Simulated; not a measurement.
# InNGd3, RPBE with spin-orbit coupling: a self-consistent calculation at fixed positions

Program: an electronic-structure code (development build), plane waves with its own PAW datasets. The cell is a known structure type with other elements put in, at an estimated volume. It was generated, and needn't be a real material.

## Input

Lengths are in Å, energies in eV and positions fractional. Keys for the starting density, mixing and convergence are left out.

```yaml
crystal:
  lattice:
    - [4.904418, 0.0, 0.0]
    - [0.0, 4.904418, 0.0]
    - [0.0, 0.0, 4.904418]
  atoms:
    - { symbol: In, position: [0.0, 0.0, 0.0] }
    - { symbol: "N", position: [0.5, 0.5, 0.5] }
    - { symbol: Gd, position: [0.5, 0.5, 0.0], spin: 7, spin_axis: [1.0, 0.0, 0.0] }
    - { symbol: Gd, position: [0.0, 0.5, 0.5], spin: 7, spin_axis: [1.0, 0.0, 0.0] }
    - { symbol: Gd, position: [0.5, 0.0, 0.5], spin: 7, spin_axis: [1.0, 0.0, 0.0] }
kpoints:
  mp_grid: { grid: [4, 4, 4], shift: [0.0, 0.0, 0.0] }
magnetization:
  noncollinear: true
  spin_orbit: true
scf:
  occupations: { method: fermi_dirac, width: 0.1229 }
hamiltonian:
  pseudopotentials: { kind: paw_fr }
  xc: rpbe
basis:
  ecutwfc: 420
```

## Result

- Free energy: -34058.2168 eV per cell, -6811.6434 eV per atom (its zero depends on the PAW datasets)
- Energy extrapolated to zero smearing: -34058.1174 eV per cell
- Valence electrons: 72
- k-points at the start of the run: 18
- Spin: spinor wavefunctions
- Total spin moment of the cell: about (21.2, 0.0, 0.0) μB

Electrons near each atom are the smooth valence density's integral over a sphere (radii in Å: In 1.40, N 1.02, Gd 1.40). The spheres may overlap, only waves up to 11 Å⁻¹ are summed, and the values aren't ionic charges. The spin moments are the program's own, under a smooth weight round each atom that overlaps its neighbours', so an atom can show some of a neighbour's spin and they needn't add up to the total.

| Atom | Electrons | Spin moment (x, y, z), μB |
|---|---|---|
| In 1 | 11.51 | -0.04, 0.00, 0.00 |
| N 2 | 4.84 | 0.09, 0.00, 0.00 |
| Gd 3 | 15.77 | 6.63, 0.00, 0.00 |
| Gd 4 | 15.77 | 6.63, 0.00, 0.00 |
| Gd 5 | 15.77 | 6.63, 0.00, 0.00 |

Long-wave Fourier components of the smooth valence density, as its integral over the cell times exp(-iG·r), in electrons:

| h k l | d, Å | Re | Im |
|---|---|---|---|
| 0 0 1 | 4.904 | -8.13 | 0.00 |
| 0 1 0 | 4.904 | -8.13 | 0.00 |
| 1 0 0 | 4.904 | -8.13 | 0.00 |
| 0 1 1 | 3.468 | 0.76 | 0.00 |
| 0 1 -1 | 3.468 | 0.76 | 0.00 |
| 1 0 1 | 3.468 | 0.76 | 0.00 |
| 1 0 -1 | 3.468 | 0.76 | 0.00 |
| 1 1 0 | 3.468 | 0.76 | 0.00 |
| 1 -1 0 | 3.468 | 0.76 | 0.00 |
| 1 1 1 | 2.832 | 33.4 | 0.00 |
| 1 1 -1 | 2.832 | 33.4 | 0.00 |
| 1 -1 1 | 2.832 | 33.4 | 0.00 |
| 1 -1 -1 | 2.832 | 33.4 | 0.00 |
| 0 0 2 | 2.452 | 34.6 | 0.00 |

This state isn't known to be the ground state.
